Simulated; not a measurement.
# GaMn3N, r2SCAN0: a self-consistent calculation at fixed positions

Program: an electronic-structure code (development build), plane waves with its own PAW datasets. The cell is strained, with displaced atoms. It was generated, and needn't be a real material.

## Input

Lengths are in Å, energies in eV and positions fractional. Keys for the starting density, mixing and convergence are left out.

```yaml
crystal:
  lattice:
    - [3.940965, -0.019026, 0.031886]
    - [-0.019026, 3.983906, 0.080091]
    - [0.031886, 0.080091, 4.098428]
  atoms:
    - { symbol: Ga, position: [0.98809, 0.042569, 0.968809] }
    - { symbol: Mn, position: [0.962525, 0.47525, 0.5546], spin: 4.5 }
    - { symbol: Mn, position: [0.509784, 0.982464, 0.511488], spin: -4.5 }
    - { symbol: Mn, position: [0.514742, 0.549934, 0.065449], spin: 4.5 }
    - { symbol: "N", position: [0.485014, 0.488967, 0.473076] }
kpoints:
  mp_grid: { grid: [3, 3, 3], shift: [0, 0, 0] }
magnetization:
  spin_polarized: true
scf:
  occupations: { method: fermi_dirac }
hamiltonian:
  pseudopotentials: { kind: paw }
  xc: r2scan0
basis:
  ecutwfc: 500
```

## Result

The hybrid ran on the mesh above. Its free energy and density were then corrected to a 5×5×5 mesh, by adding the change that an r2SCAN run showed between the two meshes.

- Free energy: -15881.5780 eV per cell, -3176.3156 eV per atom (its zero depends on the PAW datasets)
- Valence electrons: 63
- k-points at the start of the run: 14
- Spin: collinear
- Total spin moment of the cell: about 3.6 μB

Electrons near each atom are the smooth valence density's integral over a sphere (radii in Å: Ga 1.40, Mn 1.40, N 1.02). The spheres may overlap, only waves up to 11 Å⁻¹ are summed, and the values aren't ionic charges. The spin moments are the program's own, from other spheres that don't overlap.

| Atom | Electrons | Spin moment, μB |
|---|---|---|
| Ga 1 | 12.25 | -0.12 |
| Mn 2 | 14.71 | 3.48 |
| Mn 3 | 14.65 | -3.67 |
| Mn 4 | 15.03 | 3.07 |
| N 5 | 5.35 | -0.06 |

Long-wave Fourier components of the smooth valence density, as the integral over the cell of the density times exp(-iG·r), in electrons:

| h k l | d, Å | Re | Im |
|---|---|---|---|
| 0 0 1 | 4.096 | -6.00 | 1.46 |
| 0 1 0 | 3.981 | -5.18 | 0.11 |
| 1 0 0 | 3.940 | -5.76 | 5.03 |
| 0 1 1 | 2.913 | 4.50 | 4.66 |
| 1 0 1 | 2.863 | 2.92 | 7.90 |
| 1 0 -1 | 2.817 | 4.17 | -9.86 |
| 1 -1 0 | 2.815 | 1.53 | 6.16 |
| 0 1 -1 | 2.800 | 0.11 | -2.30 |
| 1 1 0 | 2.787 | 1.84 | -9.32 |
| 1 1 1 | 2.347 | 28.6 | -7.02 |
| 1 -1 -1 | 2.338 | 28.5 | 9.40 |
| 1 -1 1 | 2.302 | 28.9 | -2.53 |
| 1 1 -1 | 2.263 | 27.4 | 3.89 |
| 0 0 2 | 2.048 | 27.5 | -8.24 |

This state isn't known to be the ground state. The atoms' spin moments are those before the correction to the finer mesh.
